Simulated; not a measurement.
# IrSbOs, a composed functional: a self-consistent calculation at fixed positions

Program: an electronic-structure code (development build), plane waves with its own PAW datasets. The cell is a known structure type with other elements put in, then strained and with its atoms displaced. It was generated, and needn't be a real material.

## Input

Lengths are in Å, energies in eV and positions fractional. Keys for the starting density, mixing and convergence are left out.

```yaml
crystal:
  lattice:
    - [0.02195, 3.065332, 3.110065]
    - [3.073637, 0.03782, 3.094195]
    - [3.079418, 3.055243, 0.032039]
  atoms:
    - { symbol: Ir, position: [0.261085, 0.241928, 0.235534] }
    - { symbol: Sb, position: [0.986884, 0.009448, 0.019893] }
    - { symbol: Os, position: [0.509869, 0.517977, 0.479092] }
kpoints:
  mp_grid: { grid: [3, 3, 3], shift: [0, 0, 0] }
magnetization:
  spin_polarized: false
scf:
  occupations: { method: fermi_dirac }
hamiltonian:
  pseudopotentials: { kind: paw }
  xc:
    exchange: pbe
    correlation: pbe
    exx: [{ coeff: 0.309, omega: 0.56 }, { coeff: 0.129 }]
basis:
  ecutwfc: 420
```

## Result

The hybrid ran on the mesh above. Its free energy and density were then corrected to a 5×5×5 mesh, by adding the change that a PBE run showed between the two meshes.

- Free energy: -29808.2191 eV per cell, -9936.0730 eV per atom (its zero depends on the PAW datasets)
- Valence electrons: 48
- k-points at the start of the run: 14
- Spin: not polarised

Electrons near each atom are the smooth valence density's integral over a sphere (radii in Å: Ir 1.40, Sb 1.40, Os 1.40). The spheres may overlap, only waves up to 11 Å⁻¹ are summed, and the values aren't ionic charges.

| Atom | Electrons |
|---|---|
| Ir 1 | 16.33 |
| Sb 2 | 13.26 |
| Os 3 | 14.81 |

Long-wave Fourier components of the smooth valence density, as its integral over the cell times exp(-iG·r), in electrons:

| h k l | d, Å | Re | Im |
|---|---|---|---|
| 1 1 1 | 3.574 | -1.45 | 11.0 |
| 1 0 0 | 3.540 | -1.38 | -10.0 |
| 0 0 1 | 3.524 | 0.52 | -14.0 |
| 0 1 0 | 3.515 | 0.06 | -10.8 |
| 1 1 0 | 3.086 | 8.02 | -1.24 |
| 0 1 1 | 3.065 | 8.06 | -2.93 |
| 1 0 1 | 3.041 | 8.05 | 0.05 |
| 2 1 1 | 2.183 | 18.9 | -0.73 |
| 1 2 1 | 2.180 | 18.7 | -1.15 |
| 1 0 -1 | 2.169 | 18.4 | -0.85 |
| 1 1 2 | 2.169 | 18.5 | 0.12 |
| 0 1 -1 | 2.149 | 18.4 | -1.24 |
| 1 -1 0 | 2.149 | 18.4 | 0.41 |
| 2 2 1 | 1.869 | 1.28 | -4.27 |

This state isn't known to be the ground state.
